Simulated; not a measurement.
# La3Mg3Au3, PBE: a self-consistent calculation at fixed positions

Program: an electronic-structure code (development build), plane waves with its own PAW datasets. The cell is strained, with displaced atoms. It was generated, and needn't be a real material.

## Input

Lengths are in Å, energies in eV and positions fractional. Keys for the starting density, mixing and convergence are left out.

```yaml
crystal:
  lattice:
    - [7.733536, -0.033297, 0.020252]
    - [-3.895604, 6.620821, -0.094688]
    - [0.01105, -0.053279, 4.226642]
  atoms:
    - { symbol: La, position: [0.577779, 0.999754, 0.017035] }
    - { symbol: La, position: [0.443054, 0.441796, 0.993068] }
    - { symbol: La, position: [0.009941, 0.601801, 0.960955] }
    - { symbol: Mg, position: [0.233855, 0.98347, 0.485204] }
    - { symbol: Mg, position: [0.764843, 0.769239, 0.553458] }
    - { symbol: Mg, position: [0.01361, 0.253451, 0.461777] }
    - { symbol: Au, position: [0.316788, 0.663119, 0.488144] }
    - { symbol: Au, position: [0.671299, 0.32474, 0.537021] }
    - { symbol: Au, position: [0.983287, 0.997113, 0.993333] }
kpoints:
  mp_grid: { grid: [3, 3, 4], shift: [0.5, 0.5, 0.5] }
magnetization:
  spin_polarized: false
scf:
  occupations: { method: fermi_dirac }
  lower_state_search: "off"
hamiltonian:
  pseudopotentials: { kind: paw }
  xc: pbe
basis:
  ecutwfc: 420
```

## Result

- Free energy: -63974.9519 eV per cell, -7108.3280 eV per atom (its zero depends on the PAW datasets)
- Energy extrapolated to zero smearing: -63974.8249 eV per cell
- Valence electrons: 120
- k-points at the start of the run: 18
- Spin: not polarised

Electrons near each atom are the smooth valence density's integral over a sphere (radii in Å: La 1.40, Mg 1.40, Au 1.40). The spheres may overlap, only waves up to 11 Å⁻¹ are summed, and the values aren't ionic charges.

| Atom | Electrons |
|---|---|
| La 1 | 8.26 |
| La 2 | 8.23 |
| La 3 | 8.29 |
| Mg 4 | 9.03 |
| Mg 5 | 9.14 |
| Mg 6 | 9.03 |
| Au 7 | 17.98 |
| Au 8 | 17.94 |
| Au 9 | 17.95 |

Long-wave Fourier components of the smooth valence density, as its integral over the cell times exp(-iG·r), in electrons:

| h k l | d, Å | Re | Im |
|---|---|---|---|
| 1 -1 0 | 6.698 | 0.95 | 1.01 |
| 1 0 0 | 6.648 | 5.67 | 0.96 |
| 0 1 0 | 6.602 | 4.08 | 2.65 |
| 0 0 1 | 4.226 | -19.3 | 4.10 |
| 2 -1 0 | 3.867 | 28.3 | 9.11 |
| 1 -2 0 | 3.840 | 26.0 | -5.35 |
| 1 1 0 | 3.811 | 29.7 | 0.01 |
| 1 -1 1 | 3.602 | 22.6 | 1.98 |
| 0 1 -1 | 3.601 | 15.7 | 3.57 |
| 1 0 -1 | 3.580 | 18.5 | 4.08 |
| 1 0 1 | 3.553 | 5.09 | 2.81 |
| 1 -1 -1 | 3.546 | 11.8 | -0.89 |
| 0 1 1 | 3.519 | 12.8 | -1.38 |
| 2 -2 0 | 3.349 | 5.54 | 3.97 |

This state isn't known to be the ground state.
